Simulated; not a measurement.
# BrNC7H4, r2SCAN: a self-consistent calculation at fixed positions

Program: an electronic-structure code (development build), plane waves with its own PAW datasets. The cell is a known structure type with other elements put in, at an estimated volume, with no exact symmetry. It was generated, and needn't be a real material.

## Input

Lengths are in Å, energies in eV and positions fractional. Keys for the starting density, mixing and convergence are left out.

```yaml
crystal:
  lattice:
    - [4.81022082, 4.25871398, 0.00320963]
    - [4.78081725, -4.22595525, -0.03392696]
    - [0.0359242, -0.0178788, -4.14611087]
  atoms:
    - { symbol: Br, position: [0.265951, 0.276847, 0.991438] }
    - { symbol: "N", position: [0.588592, 0.590598, 0.166176] }
    - { symbol: C, position: [0.085755, 0.075941, 0.780167] }
    - { symbol: C, position: [0.149746, 0.883371, 0.706353] }
    - { symbol: C, position: [0.878901, 0.164512, 0.710629] }
    - { symbol: H, position: [0.310274, 0.82102, 0.786173] }
    - { symbol: H, position: [0.81901, 0.31665, 0.774752] }
    - { symbol: C, position: [0.046044, 0.75014, 0.576147] }
    - { symbol: C, position: [0.748169, 0.041665, 0.541282] }
    - { symbol: H, position: [0.09377, 0.59274, 0.49994] }
    - { symbol: H, position: [0.599934, 0.098018, 0.516327] }
    - { symbol: C, position: [0.827379, 0.816545, 0.455244] }
    - { symbol: C, position: [0.704961, 0.665366, 0.293775] }
kpoints:
  mp_grid: { grid: [3, 3, 4], shift: [0.5, 0.5, 0.5] }
magnetization:
  spin_polarized: false
scf:
  occupations: { method: fermi_dirac }
  lower_state_search: "off"
hamiltonian:
  pseudopotentials: { kind: paw }
  xc: r2scan
basis:
  ecutwfc: 500
```

## Result

- Free energy: -4999.4240 eV per cell, -384.5711 eV per atom (its zero depends on the PAW datasets)
- Energy extrapolated to zero smearing: -4999.4240 eV per cell
- Valence electrons: 44
- k-points at the start of the run: 18
- Spin: not polarised

Electrons near each atom are the smooth valence density's integral over a sphere (radii in Å: Br 1.40, N 1.02, C 1.06, H 0.66). The spheres may overlap, only waves up to 11 Å⁻¹ are summed, and the values aren't ionic charges.

| Atom | Electrons |
|---|---|
| Br 1 | 6.08 |
| N 2 | 5.49 |
| C 3 | 4.60 |
| C 4 | 5.15 |
| C 5 | 4.69 |
| H 6 | 0.85 |
| H 7 | 0.94 |
| C 8 | 4.79 |
| C 9 | 4.57 |
| H 10 | 0.90 |
| H 11 | 1.02 |
| C 12 | 4.38 |
| C 13 | 5.18 |

Long-wave Fourier components of the smooth valence density, as its integral over the cell times exp(-iG·r), in electrons:

| h k l | d, Å | Re | Im |
|---|---|---|---|
| 1 0 0 | 6.377 | 7.17 | 3.44 |
| 0 1 0 | 6.333 | 5.74 | 3.30 |
| 1 1 0 | 4.795 | 3.24 | -0.03 |
| 1 -1 0 | 4.242 | 11.6 | -0.81 |
| 0 0 1 | 4.146 | -4.89 | 5.47 |
| 0 1 1 | 3.492 | -0.43 | 2.69 |
| 1 0 1 | 3.478 | 0.42 | 2.36 |
| 1 0 -1 | 3.474 | -11.8 | -17.2 |
| 0 1 -1 | 3.446 | -11.0 | -16.8 |
| 2 0 0 | 3.188 | -5.17 | -5.62 |
| 0 2 0 | 3.166 | -4.47 | -5.58 |
| 1 1 1 | 3.155 | -3.67 | -0.35 |
| 1 1 -1 | 3.118 | -0.19 | -15.4 |
| 2 1 0 | 2.998 | 3.17 | 3.81 |

This state isn't known to be the ground state.
